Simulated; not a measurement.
# Ni4As2K2O8, PBE +U: a self-consistent calculation at fixed positions

Program: an electronic-structure code (development build), plane waves with its own PAW datasets. The cell is a known structure type with other elements put in, at an estimated volume. It was generated, and needn't be a real material.

## Input

Lengths are in Å, energies in eV and positions fractional. Keys for the starting density, mixing and convergence are left out.

```yaml
crystal:
  lattice:
    - [-5.65867132, 5.65867132, 6.7881427]
    - [2.82933566, -2.82933566, 3.39407135]
    - [2.82933566, 2.82933566, -3.39407135]
  atoms:
    - { symbol: Ni, position: [0.125, 0.75, 0.5], spin: 2.0 }
    - { symbol: Ni, position: [0.625, 0.75, 0.5], spin: 2.0 }
    - { symbol: Ni, position: [0.375, 0.25, 0.5], spin: -2.0 }
    - { symbol: Ni, position: [0.875, 0.25, 0.5], spin: -2.0 }
    - { symbol: As, position: [0.0, 0.0, 0.0] }
    - { symbol: As, position: [0.5, 0.0, 0.0] }
    - { symbol: K, position: [0.25, 0.5, 0.0] }
    - { symbol: K, position: [0.75, 0.5, 0.0] }
    - { symbol: O, position: [0.01575, 0.6965, 0.0] }
    - { symbol: O, position: [0.51575, 0.6965, 0.0] }
    - { symbol: O, position: [0.15175, 0.3035, 0.335] }
    - { symbol: O, position: [0.65175, 0.3035, 0.335] }
    - { symbol: O, position: [0.34825, 0.0315, 0.0] }
    - { symbol: O, position: [0.84825, 0.0315, 0.0] }
    - { symbol: O, position: [0.48425, 0.9685, 0.665] }
    - { symbol: O, position: [0.98425, 0.9685, 0.665] }
kpoints:
  mp_grid: { grid: [2, 4, 5], shift: [0.0, 0.0, 0.5] }
magnetization:
  spin_polarized: true
scf:
  occupations: { method: gaussian, width: 0.1181 }
hamiltonian:
  pseudopotentials: { kind: paw }
  xc: pbe
  hubbard: { projectors: atomic, sites: [{ species: Ni, l: d, u_eff: 5.2 }] }
basis:
  ecutwfc: 420
```

## Result

- Free energy: -40675.0243 eV per cell, -2542.1890 eV per atom (its zero depends on the PAW datasets)
- Energy extrapolated to zero smearing: -40675.0243 eV per cell
- Valence electrons: 168
- k-points at the start of the run: 22
- Spin: collinear
- Total spin moment of the cell: about 0.0 μB

Electrons near each atom are the smooth valence density's integral over a sphere (radii in Å: Ni 1.38, As 1.40, K 1.40, O 0.95). The spheres may overlap, only waves up to 11 Å⁻¹ are summed, and the values aren't ionic charges. The spin moments are the program's own, from other spheres that don't overlap.

| Atom | Electrons | Spin moment, μB |
|---|---|---|
| Ni 1 | 17.12 | 0.95 |
| Ni 2 | 17.12 | 0.95 |
| Ni 3 | 17.12 | -0.95 |
| Ni 4 | 17.12 | -0.95 |
| As 5 | 17.84 | 0.00 |
| As 6 | 17.84 | 0.00 |
| K 7 | 7.89 | 0.00 |
| K 8 | 7.89 | 0.00 |
| O 9 | 5.83 | 0.00 |
| O 10 | 5.83 | 0.00 |
| O 11 | 5.83 | 0.00 |
| O 12 | 5.83 | 0.00 |
| O 13 | 5.83 | 0.00 |
| O 14 | 5.83 | 0.00 |
| O 15 | 5.83 | 0.00 |
| O 16 | 5.83 | 0.00 |

Long-wave Fourier components of the smooth valence density, as its integral over the cell times exp(-iG·r), in electrons:

| h k l | d, Å | Re | Im |
|---|---|---|---|
| 0 1 0 | 4.346 | 24.2 | 0.00 |
| 0 1 -1 | 4.346 | 24.2 | 0.00 |
| 2 0 0 | 4.346 | 24.2 | 0.00 |
| 2 0 -1 | 4.346 | 24.2 | 0.00 |
| 2 -1 0 | 4.001 | -15.3 | 0.00 |
| 0 0 1 | 4.001 | -15.3 | 0.00 |
| 2 1 -1 | 3.394 | -30.1 | 0.00 |
| 2 -1 -1 | 2.829 | 64.2 | 0.00 |
| 2 -1 1 | 2.829 | 64.2 | 0.00 |
| 0 2 -1 | 2.588 | 75.7 | -24.2 |
| 2 1 0 | 2.588 | 75.7 | 24.2 |
| 2 1 -2 | 2.588 | 75.7 | 24.2 |
| 4 0 -1 | 2.588 | 75.7 | -24.2 |
| 0 1 1 | 2.371 | 3.95 | 16.9 |

This state isn't known to be the ground state.
